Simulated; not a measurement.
# Ca2Ir2Al6, r2SCAN: a self-consistent calculation at fixed positions

Program: an electronic-structure code (development build), plane waves with its own PAW datasets. The cell is a known structure type with other elements put in, at an estimated volume. It was generated, and needn't be a real material.

## Input

Lengths are in Å, energies in eV and positions fractional. Keys for the starting density, mixing and convergence are left out.

```yaml
crystal:
  lattice:
    - [3.41403585, 0.0, 0.0]
    - [1.70701743, -5.3509737, 0.0]
    - [0.0, 0.0, -7.92088311]
  atoms:
    - { symbol: Ca, position: [0.7492, 0.5016, 0.75] }
    - { symbol: Ca, position: [0.2508, 0.4984, 0.25] }
    - { symbol: Ir, position: [0.0, 0.0, 0.0] }
    - { symbol: Ir, position: [0.0, 0.0, 0.5] }
    - { symbol: Al, position: [0.0779, 0.8442, 0.75] }
    - { symbol: Al, position: [0.9221, 0.1558, 0.25] }
    - { symbol: Al, position: [0.3658, 0.2684, 0.5548] }
    - { symbol: Al, position: [0.6342, 0.7316, 0.0548] }
    - { symbol: Al, position: [0.6342, 0.7316, 0.4452] }
    - { symbol: Al, position: [0.3658, 0.2684, 0.9452] }
kpoints:
  mp_grid: { grid: [6, 4, 3], shift: [0.0, 0.5, 0.5] }
magnetization:
  spin_polarized: false
scf:
  occupations: { method: fermi_dirac }
  lower_state_search: "off"
hamiltonian:
  pseudopotentials: { kind: paw }
  xc: r2scan
basis:
  ecutwfc: 500
```

## Result

- Free energy: -30774.0510 eV per cell, -3077.4051 eV per atom (its zero depends on the PAW datasets)
- Energy extrapolated to zero smearing: -30773.9610 eV per cell
- Valence electrons: 72
- k-points at the start of the run: 24
- Spin: not polarised

Electrons near each atom are the smooth valence density's integral over a sphere (radii in Å: Ca 1.40, Ir 1.40, Al 1.40). The spheres may overlap, only waves up to 11 Å⁻¹ are summed, and the values aren't ionic charges.

| Atom | Electrons |
|---|---|
| Ca 1 | 9.20 |
| Ca 2 | 9.20 |
| Ir 3 | 17.01 |
| Ir 4 | 17.01 |
| Al 5 | 3.25 |
| Al 6 | 3.25 |
| Al 7 | 2.84 |
| Al 8 | 2.84 |
| Al 9 | 2.84 |
| Al 10 | 2.84 |

Long-wave Fourier components of the smooth valence density, as its integral over the cell times exp(-iG·r), in electrons:

| h k l | d, Å | Re | Im |
|---|---|---|---|
| 0 1 0 | 5.351 | 13.6 | 0.00 |
| 0 1 1 | 4.434 | -0.45 | 0.00 |
| 0 1 -1 | 4.434 | 0.45 | 0.00 |
| 0 0 2 | 3.960 | 12.3 | 0.00 |
| 1 0 0 | 3.252 | 21.1 | 0.00 |
| 1 1 0 | 3.252 | 21.1 | 0.00 |
| 0 1 2 | 3.183 | 32.4 | 0.00 |
| 0 1 -2 | 3.183 | 32.4 | 0.00 |
| 1 0 1 | 3.009 | -10.1 | 0.00 |
| 1 0 -1 | 3.009 | 10.1 | 0.00 |
| 1 1 1 | 3.009 | 10.1 | 0.00 |
| 1 1 -1 | 3.009 | -10.1 | 0.00 |
| 0 2 0 | 2.675 | 26.8 | 0.00 |
| 0 2 1 | 2.535 | -0.32 | 0.00 |

This state isn't known to be the ground state.
